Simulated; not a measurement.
# HoCu5, PBE: a self-consistent calculation at fixed positions

Program: an electronic-structure code (development build), plane waves with its own PAW datasets. The cell is a known structure type with other elements put in, at an estimated volume. It was generated, and needn't be a real material.

## Input

Lengths are in Å, energies in eV and positions fractional. Keys for the starting density, mixing and convergence are left out.

```yaml
crystal:
  lattice:
    - [0.0, 3.331529, 3.331529]
    - [3.331529, 0.0, 3.331529]
    - [3.331529, 3.331529, 0.0]
  atoms:
    - { symbol: Ho, position: [0.0, 0.0, 0.0] }
    - { symbol: Cu, position: [0.625, 0.625, 0.625] }
    - { symbol: Cu, position: [0.125, 0.625, 0.625] }
    - { symbol: Cu, position: [0.625, 0.625, 0.125] }
    - { symbol: Cu, position: [0.625, 0.125, 0.625] }
    - { symbol: Cu, position: [0.25, 0.25, 0.25] }
kpoints:
  mp_grid: { grid: [5, 5, 5], shift: [0.0, 0.0, 0.0] }
magnetization:
  spin_polarized: false
scf:
  occupations: { method: fermi_dirac, width: 0.0797 }
  lower_state_search: "off"
hamiltonian:
  pseudopotentials: { kind: paw }
  xc: pbe
basis:
  ecutwfc: 420
```

## Result

- Free energy: -44442.5822 eV per cell, -7407.0970 eV per atom (its zero depends on the PAW datasets)
- Energy extrapolated to zero smearing: -44442.3328 eV per cell
- Valence electrons: 116
- k-points at the start of the run: 10
- Spin: not polarised

Electrons near each atom are the smooth valence density's integral over a sphere (radii in Å: Ho 1.40, Cu 1.40). The spheres may overlap, only waves up to 11 Å⁻¹ are summed, and the values aren't ionic charges.

| Atom | Electrons |
|---|---|
| Ho 1 | 19.28 |
| Cu 2 | 19.01 |
| Cu 3 | 19.01 |
| Cu 4 | 19.01 |
| Cu 5 | 19.01 |
| Cu 6 | 18.60 |

Long-wave Fourier components of the smooth valence density, as its integral over the cell times exp(-iG·r), in electrons:

| h k l | d, Å | Re | Im |
|---|---|---|---|
| 0 0 1 | 3.847 | -6.89 | 6.63 |
| 0 1 0 | 3.847 | -6.89 | 6.63 |
| 1 0 0 | 3.847 | -6.89 | 6.63 |
| 1 1 1 | 3.847 | -6.89 | -6.63 |
| 0 1 1 | 3.332 | -0.70 | 0.00 |
| 1 0 1 | 3.332 | -0.70 | 0.00 |
| 1 1 0 | 3.332 | -0.70 | 0.00 |
| 0 1 -1 | 2.356 | 23.9 | 0.00 |
| 1 0 -1 | 2.356 | 23.9 | 0.00 |
| 1 1 2 | 2.356 | 23.9 | 0.00 |
| 1 2 1 | 2.356 | 23.9 | 0.00 |
| 1 -1 0 | 2.356 | 23.9 | 0.00 |
| 2 1 1 | 2.356 | 23.9 | 0.00 |
| 0 1 2 | 2.009 | 25.5 | 27.4 |

This state isn't known to be the ground state.
